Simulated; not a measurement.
# PbTiO3BaAlGeH, a composed functional +U: a self-consistent calculation at fixed positions

Program: an electronic-structure code (development build), plane waves with its own PAW datasets. The cell is a stack of two films. It was generated, and needn't be a real material.

## Input

Lengths are in Å, energies in eV and positions fractional. Keys for the starting density, mixing and convergence are left out.

```yaml
crystal:
  lattice:
    - [5.539224, 0.058888, -0.036081]
    - [0.045211, 4.100081, -0.02229]
    - [-0.044642, -0.035921, 6.643092]
  atoms:
    - { symbol: Pb, position: [0.945401, 0.075852, 0.30166] }
    - { symbol: Ti, position: [0.455001, 0.56444, 0.295807] }
    - { symbol: O, position: [0.199992, 0.551552, 0.111588] }
    - { symbol: O, position: [0.457902, 0.079028, 0.300781] }
    - { symbol: O, position: [0.686905, 0.576731, 0.113497] }
    - { symbol: Ba, position: [0.586479, 0.320896, 0.691351] }
    - { symbol: Al, position: [0.12811, 0.795368, 0.530591] }
    - { symbol: Ge, position: [0.022838, 0.818861, 0.904736] }
    - { symbol: H, position: [0.46572, 0.76831, 0.532337] }
kpoints:
  mp_grid: { grid: [3, 5, 3], shift: [0.0, 0.0, 0.0] }
magnetization:
  spin_polarized: false
scf:
  occupations: { method: fermi_dirac }
  lower_state_search: "off"
hamiltonian:
  pseudopotentials: { kind: paw }
  xc:
    exchange: { pbe: { weight: 1.0, kappa: 1.232, mu: 0.1497 } }
    correlation: lda
  hubbard:
    projectors: all-electron-ortho-atomic
    sites: [{ species: Ti, l: d, u_eff: 4.47 }]
basis:
  ecutwfc: 420
```

## Result

- Free energy: -26897.8384 eV per cell, -2988.6487 eV per atom (its zero depends on the PAW datasets)
- Energy extrapolated to zero smearing: -26897.7924 eV per cell
- Valence electrons: 72
- k-points at the start of the run: 23
- Spin: not polarised

Electrons near each atom are the smooth valence density's integral over a sphere (radii in Å: Pb 1.40, Ti 1.40, O 0.95, Ba 1.40, Al 1.40, Ge 1.40, H 0.66). The spheres may overlap, only waves up to 11 Å⁻¹ are summed, and the values aren't ionic charges.

| Atom | Electrons |
|---|---|
| Pb 1 | 12.19 |
| Ti 2 | 12.02 |
| O 3 | 5.69 |
| O 4 | 5.68 |
| O 5 | 5.66 |
| Ba 6 | 7.46 |
| Al 7 | 2.66 |
| Ge 8 | 12.85 |
| H 9 | 0.77 |

Eigenvalues of the Hubbard occupation matrices (for one spin):

- Ti 2 3d: 0.15 0.19 0.23 0.29 0.39

Long-wave Fourier components of the smooth valence density, as its integral over the cell times exp(-iG·r), in electrons:

| h k l | d, Å | Re | Im |
|---|---|---|---|
| 0 0 1 | 6.642 | 4.81 | -19.3 |
| 1 0 0 | 5.538 | 1.86 | -0.31 |
| 1 0 -1 | 4.281 | 13.8 | -7.71 |
| 1 0 1 | 4.226 | 9.47 | 5.25 |
| 0 1 0 | 4.099 | -1.63 | 7.97 |
| 0 1 -1 | 3.505 | -2.07 | 9.20 |
| 0 1 1 | 3.472 | -6.92 | 13.8 |
| 1 1 0 | 3.329 | 20.6 | 9.40 |
| 0 0 2 | 3.321 | -13.2 | 8.52 |
| 1 -1 0 | 3.261 | 10.8 | -5.12 |
| 1 1 -1 | 2.996 | 6.54 | 10.4 |
| 1 1 1 | 2.957 | -7.33 | 2.97 |
| 1 -1 1 | 2.928 | 16.4 | -14.3 |
| 1 -1 -1 | 2.927 | -13.6 | -1.84 |

This state isn't known to be the ground state.
